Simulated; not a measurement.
# VF3K, a composed functional: a self-consistent calculation at fixed positions

Program: an electronic-structure code (development build), plane waves with its own PAW datasets. The cell is strained, with displaced atoms. It was generated, and needn't be a real material.

## Input

Lengths are in Å, energies in eV and positions fractional. Keys for the starting density, mixing and convergence are left out.

```yaml
crystal:
  lattice:
    - [4.213955, -0.004299, 0.027186]
    - [-0.004299, 4.311176, 0.04821]
    - [0.027186, 0.04821, 4.139845]
  atoms:
    - { symbol: V, position: [0.498702, 0.483826, 0.487723] }
    - { symbol: F, position: [0.51022, 0.501907, 0.056129] }
    - { symbol: F, position: [0.022974, 0.492949, 0.542723] }
    - { symbol: F, position: [0.450475, 0.053391, 0.524462] }
    - { symbol: K, position: [0.018421, 0.017025, 0.967059] }
kpoints:
  mp_grid: { grid: [4, 4, 4], shift: [0.0, 0.5, 0.0] }
magnetization:
  spin_polarized: false
scf:
  occupations: { method: fermi_dirac }
  lower_state_search: "off"
hamiltonian:
  pseudopotentials: { kind: paw }
  xc: { exchange: { slater: 0.36, b88: 0.64 }, correlation: lyp }
basis:
  ecutwfc: 420
```

## Result

- Free energy: -6816.9489 eV per cell, -1363.3898 eV per atom (its zero depends on the PAW datasets)
- Energy extrapolated to zero smearing: -6816.8155 eV per cell
- Valence electrons: 43
- k-points at the start of the run: 32
- Spin: not polarised

Electrons near each atom are the smooth valence density's integral over a sphere (radii in Å: V 1.40, F 0.96, K 1.40). The spheres may overlap, only waves up to 11 Å⁻¹ are summed, and the values aren't ionic charges.

| Atom | Electrons |
|---|---|
| V 1 | 12.81 |
| F 2 | 6.75 |
| F 3 | 6.70 |
| F 4 | 6.72 |
| K 5 | 7.83 |

Long-wave Fourier components of the smooth valence density, as its integral over the cell times exp(-iG·r), in electrons:

| h k l | d, Å | Re | Im |
|---|---|---|---|
| 0 1 0 | 4.310 | -10.2 | -4.00 |
| 1 0 0 | 4.214 | -9.63 | -3.25 |
| 0 0 1 | 4.139 | -10.1 | 1.02 |
| 0 1 1 | 3.020 | 8.67 | 5.37 |
| 1 -1 0 | 3.017 | 9.08 | -3.42 |
| 1 1 0 | 3.010 | 7.76 | 0.08 |
| 1 0 1 | 2.972 | 8.65 | 6.45 |
| 0 1 -1 | 2.952 | 7.73 | -0.49 |
| 1 0 -1 | 2.934 | 7.20 | -1.93 |
| 1 1 1 | 2.464 | 10.7 | -6.07 |
| 1 -1 -1 | 2.446 | 9.62 | 5.66 |
| 1 -1 1 | 2.430 | 9.68 | -0.84 |
| 1 1 -1 | 2.405 | 10.4 | 0.83 |
| 0 2 0 | 2.155 | 21.4 | -1.87 |

This state isn't known to be the ground state.
